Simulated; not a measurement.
# CoSe2, r2SCAN: a self-consistent calculation at fixed positions

Program: an electronic-structure code (development build), plane waves with its own PAW datasets. The cell is a known structure type with other elements put in, at an estimated volume. It was generated, and needn't be a real material.

## Input

Lengths are in Å, energies in eV and positions fractional. Keys for the starting density, mixing and convergence are left out.

```yaml
crystal:
  lattice:
    - [1.783343, -3.088836, 0.0]
    - [-1.783343, 1.029609, 5.84719]
    - [-1.783343, -3.088836, 0.0]
  atoms:
    - { symbol: Co, position: [0.0, 0.0, 0.0] }
    - { symbol: Se, position: [0.5, 0.75, 0.75] }
    - { symbol: Se, position: [0.5, 0.25, 0.25] }
kpoints:
  mp_grid: { grid: [6, 3, 6], shift: [0.0, 0.0, 0.0] }
magnetization:
  spin_polarized: false
scf:
  occupations: { method: fermi_dirac }
  lower_state_search: "off"
hamiltonian:
  pseudopotentials: { kind: paw }
  xc: r2scan
basis:
  ecutwfc: 500
```

## Result

- Free energy: -16088.0474 eV per cell, -5362.6825 eV per atom (its zero depends on the PAW datasets)
- Energy extrapolated to zero smearing: -16088.0127 eV per cell
- Valence electrons: 49
- k-points at the start of the run: 34
- Spin: not polarised

Electrons near each atom are the smooth valence density's integral over a sphere (radii in Å: Co 1.39, Se 1.40). The spheres may overlap, only waves up to 11 Å⁻¹ are summed, and the values aren't ionic charges.

| Atom | Electrons |
|---|---|
| Co 1 | 16.51 |
| Se 2 | 14.86 |
| Se 3 | 14.86 |

Long-wave Fourier components of the smooth valence density, as the integral over the cell of the density times exp(-iG·r), in electrons:

| h k l | d, Å | Re | Im |
|---|---|---|---|
| 0 1 0 | 5.847 | 15.5 | 0.00 |
| 0 0 1 | 3.042 | 12.7 | 0.00 |
| 1 0 1 | 3.042 | 12.7 | 0.00 |
| 1 -1 0 | 3.042 | 12.7 | 0.00 |
| 0 2 0 | 2.924 | -8.87 | 0.00 |
| 0 1 1 | 2.913 | -8.91 | 0.00 |
| 1 0 0 | 2.913 | -8.91 | 0.00 |
| 1 -1 1 | 2.913 | -8.91 | 0.00 |
| 1 1 1 | 2.525 | 30.5 | 0.00 |
| 0 1 -1 | 2.525 | 30.5 | 0.00 |
| 1 -2 0 | 2.525 | 30.5 | 0.00 |
| 0 2 1 | 2.318 | 10.7 | 0.00 |
| 1 1 0 | 2.318 | 10.7 | 0.00 |
| 1 -2 1 | 2.318 | 10.7 | 0.00 |

This state isn't known to be the ground state. Spin polarisation was switched off, and a magnetic state may lie much lower.
